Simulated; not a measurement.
# Al2F6, PBE: a self-consistent calculation at fixed positions

Program: an electronic-structure code (development build), plane waves with its own PAW datasets. The cell is disordered. It was generated, and needn't be a real material.

## Input

Lengths are in Å, energies in eV and positions fractional. Keys for the starting density, mixing and convergence are left out.

```yaml
crystal:
  lattice:
    - [3.765882, 0.229213, -0.60882]
    - [-0.555185, 4.569606, 0.138974]
    - [0.851004, -0.337048, 5.028637]
  atoms:
    - { symbol: Al, position: [0.832416, 0.931873, 0.367068] }
    - { symbol: Al, position: [0.545225, 0.086018, 0.876464] }
    - { symbol: F, position: [0.083371, 0.323968, 0.111367] }
    - { symbol: F, position: [0.360198, 0.248758, 0.421493] }
    - { symbol: F, position: [0.312924, 0.709078, 0.147545] }
    - { symbol: F, position: [0.010256, 0.422066, 0.739844] }
    - { symbol: F, position: [0.484883, 0.576147, 0.822532] }
    - { symbol: F, position: [0.287777, 0.648722, 0.504999] }
kpoints:
  mp_grid: { grid: [5, 4, 4], shift: [0.0, 0.5, 0.0] }
magnetization:
  spin_polarized: false
scf:
  occupations: { method: fermi_dirac, width: 0.0118 }
  lower_state_search: "off"
hamiltonian:
  pseudopotentials: { kind: paw }
  xc: pbe
basis:
  ecutwfc: 420
```

## Result

- Free energy: -5912.1387 eV per cell, -739.0173 eV per atom (its zero depends on the PAW datasets)
- Energy extrapolated to zero smearing: -5912.1374 eV per cell
- Valence electrons: 48
- k-points at the start of the run: 40
- Spin: not polarised

Electrons near each atom are the smooth valence density's integral over a sphere (radii in Å: Al 1.40, F 0.96). The spheres may overlap, only waves up to 11 Å⁻¹ are summed, and the values aren't ionic charges.

| Atom | Electrons |
|---|---|
| Al 1 | 1.45 |
| Al 2 | 1.47 |
| F 3 | 6.61 |
| F 4 | 6.62 |
| F 5 | 6.61 |
| F 6 | 6.59 |
| F 7 | 6.62 |
| F 8 | 6.59 |

Long-wave Fourier components of the smooth valence density, as the integral over the cell of the density times exp(-iG·r), in electrons:

| h k l | d, Å | Re | Im |
|---|---|---|---|
| 0 0 1 | 5.103 | -0.86 | 0.06 |
| 0 1 0 | 4.589 | -17.1 | -1.10 |
| 1 0 0 | 3.814 | -2.71 | -18.8 |
| 0 1 -1 | 3.511 | -0.42 | 8.04 |
| 0 1 1 | 3.321 | -2.58 | -6.08 |
| 1 0 -1 | 3.055 | 10.5 | 3.10 |
| 1 0 1 | 3.055 | -3.11 | 4.10 |
| 1 -1 0 | 3.030 | -3.56 | 15.3 |
| 1 1 0 | 2.845 | 1.43 | -2.10 |
| 1 -1 1 | 2.648 | -1.36 | 6.20 |
| 1 -1 -1 | 2.564 | 0.79 | 5.16 |
| 0 0 2 | 2.552 | -0.79 | -2.40 |
| 1 1 -1 | 2.522 | -1.88 | -7.98 |
| 1 1 1 | 2.449 | 3.57 | -7.32 |

This state isn't known to be the ground state.
